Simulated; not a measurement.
# Ho4In2Ge4, PBE: a self-consistent calculation at fixed positions

Program: an electronic-structure code (development build), plane waves with its own PAW datasets. The cell is strained, with displaced atoms. It was generated, and needn't be a real material.

## Input

Lengths are in Å, energies in eV and positions fractional. Keys for the starting density, mixing and convergence are left out.

```yaml
crystal:
  lattice:
    - [7.143886, 0.006765, 0.006834]
    - [0.006765, 7.100137, -0.001939]
    - [0.003918, -0.001112, 4.069524]
  atoms:
    - { symbol: Ho, position: [0.164932, 0.657923, 0.481692] }
    - { symbol: Ho, position: [0.316574, 0.198272, 0.477057] }
    - { symbol: Ho, position: [0.833933, 0.316639, 0.52235] }
    - { symbol: Ho, position: [0.677715, 0.808538, 0.516117] }
    - { symbol: In, position: [0.996108, 0.006468, 0.964288] }
    - { symbol: In, position: [0.510326, 0.470214, 0.032231] }
    - { symbol: Ge, position: [0.364342, 0.871783, 0.988478] }
    - { symbol: Ge, position: [0.10631, 0.379263, 0.966571] }
    - { symbol: Ge, position: [0.598281, 0.120478, 0.992234] }
    - { symbol: Ge, position: [0.88871, 0.63615, 0.033433] }
kpoints:
  mp_grid: { grid: [3, 3, 5], shift: [0.0, 0.0, 0.0] }
magnetization:
  spin_polarized: false
scf:
  occupations: { method: fermi_dirac }
  lower_state_search: "off"
hamiltonian:
  pseudopotentials: { kind: paw }
  xc: pbe
basis:
  ecutwfc: 420
```

## Result

- Free energy: -73648.7909 eV per cell, -7364.8791 eV per atom (its zero depends on the PAW datasets)
- Energy extrapolated to zero smearing: -73647.4846 eV per cell
- Valence electrons: 166
- k-points at the start of the run: 23
- Spin: not polarised

Electrons near each atom are the smooth valence density's integral over a sphere (radii in Å: Ho 1.40, In 1.40, Ge 1.40). The spheres may overlap, only waves up to 11 Å⁻¹ are summed, and the values aren't ionic charges.

| Atom | Electrons |
|---|---|
| Ho 1 | 19.12 |
| Ho 2 | 19.10 |
| Ho 3 | 19.12 |
| Ho 4 | 19.06 |
| In 5 | 11.58 |
| In 6 | 11.62 |
| Ge 7 | 13.10 |
| Ge 8 | 13.32 |
| Ge 9 | 13.22 |
| Ge 10 | 13.30 |

Long-wave Fourier components of the smooth valence density, as its integral over the cell times exp(-iG·r), in electrons:

| h k l | d, Å | Re | Im |
|---|---|---|---|
| 1 0 0 | 7.144 | 4.23 | -1.14 |
| 0 1 0 | 7.100 | -4.57 | -3.05 |
| 1 1 0 | 5.041 | -21.4 | 3.35 |
| 1 -1 0 | 5.031 | -15.5 | -0.65 |
| 0 0 1 | 4.069 | -1.40 | 1.29 |
| 2 0 0 | 3.572 | -10.4 | -0.87 |
| 0 2 0 | 3.550 | -23.4 | 0.93 |
| 1 0 1 | 3.539 | -5.62 | 2.51 |
| 1 0 -1 | 3.533 | 1.51 | -3.85 |
| 0 1 -1 | 3.531 | 2.22 | -3.95 |
| 0 1 1 | 3.530 | 7.56 | 4.73 |
| 2 1 0 | 3.193 | 13.0 | -0.70 |
| 2 -1 0 | 3.188 | -14.5 | 7.00 |
| 1 2 0 | 3.182 | -9.34 | -6.05 |

This state isn't known to be the ground state.
